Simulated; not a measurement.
# TiPbO3, HSE06: a self-consistent calculation at fixed positions

Program: an electronic-structure code (development build), plane waves with its own PAW datasets. The cell is strained, with displaced atoms. It was generated, and needn't be a real material.

## Input

Lengths are in Å, energies in eV and positions fractional. Keys for the starting density, mixing and convergence are left out.

```yaml
crystal:
  lattice:
    - [3.734617, 0.078984, -0.052565]
    - [0.078984, 3.986005, -0.025435]
    - [-0.055944, -0.027069, 4.258645]
  atoms:
    - { symbol: Ti, position: [0.99483, 0.002868, 0.034234], spin: 1.0 }
    - { symbol: Pb, position: [0.506005, 0.500878, 0.505808] }
    - { symbol: O, position: [0.999219, 0.005402, 0.607152] }
    - { symbol: O, position: [0.500326, 0.002903, 0.115937] }
    - { symbol: O, position: [0.994474, 0.497507, 0.108559] }
kpoints:
  mp_grid: { grid: [3, 3, 3], shift: [0, 0, 0] }
magnetization:
  spin_polarized: true
scf:
  occupations: { method: gaussian, width: 0.1082 }
hamiltonian:
  pseudopotentials: { kind: paw }
  xc: hse06
basis:
  ecutwfc: 420
```

## Result

The hybrid ran on the mesh above. Its free energy and density were then corrected to a 5×5×4 mesh, by adding the change that a PBE run showed between the two meshes.

- Free energy: -16114.7436 eV per cell, -3222.9487 eV per atom (its zero depends on the PAW datasets)
- Valence electrons: 44
- k-points at the start of the run: 14
- Spin: collinear, with every site's spin moment under 0.01 μB

Electrons near each atom are the smooth valence density's integral over a sphere (radii in Å: Ti 1.40, Pb 1.40, O 0.95). The spheres may overlap, only waves up to 11 Å⁻¹ are summed, and the values aren't ionic charges.

| Atom | Electrons |
|---|---|
| Ti 1 | 11.94 |
| Pb 2 | 11.79 |
| O 3 | 5.71 |
| O 4 | 5.80 |
| O 5 | 5.73 |

Long-wave Fourier components of the smooth valence density, as the integral over the cell of the density times exp(-iG·r), in electrons:

| h k l | d, Å | Re | Im |
|---|---|---|---|
| 0 0 1 | 4.257 | 2.78 | -5.03 |
| 0 1 0 | 3.983 | 4.30 | -0.46 |
| 1 0 0 | 3.731 | 4.28 | 0.82 |
| 0 1 -1 | 2.926 | 10.5 | -1.04 |
| 0 1 1 | 2.892 | 10.3 | 0.69 |
| 1 0 -1 | 2.844 | 10.3 | -1.11 |
| 1 1 0 | 2.780 | 9.20 | -0.46 |
| 1 0 1 | 2.769 | 10.2 | 1.21 |
| 1 -1 0 | 2.670 | 8.82 | 0.14 |
| 1 1 -1 | 2.358 | -8.61 | -5.89 |
| 1 1 1 | 2.298 | -8.26 | 6.33 |
| 1 -1 -1 | 2.273 | -8.06 | -5.71 |
| 1 -1 1 | 2.250 | -8.13 | 6.11 |
| 0 0 2 | 2.129 | 11.2 | -12.3 |

This state isn't known to be the ground state. A hybrid can settle in a wrong state on a partly filled d or f shell, so these values are doubtful.
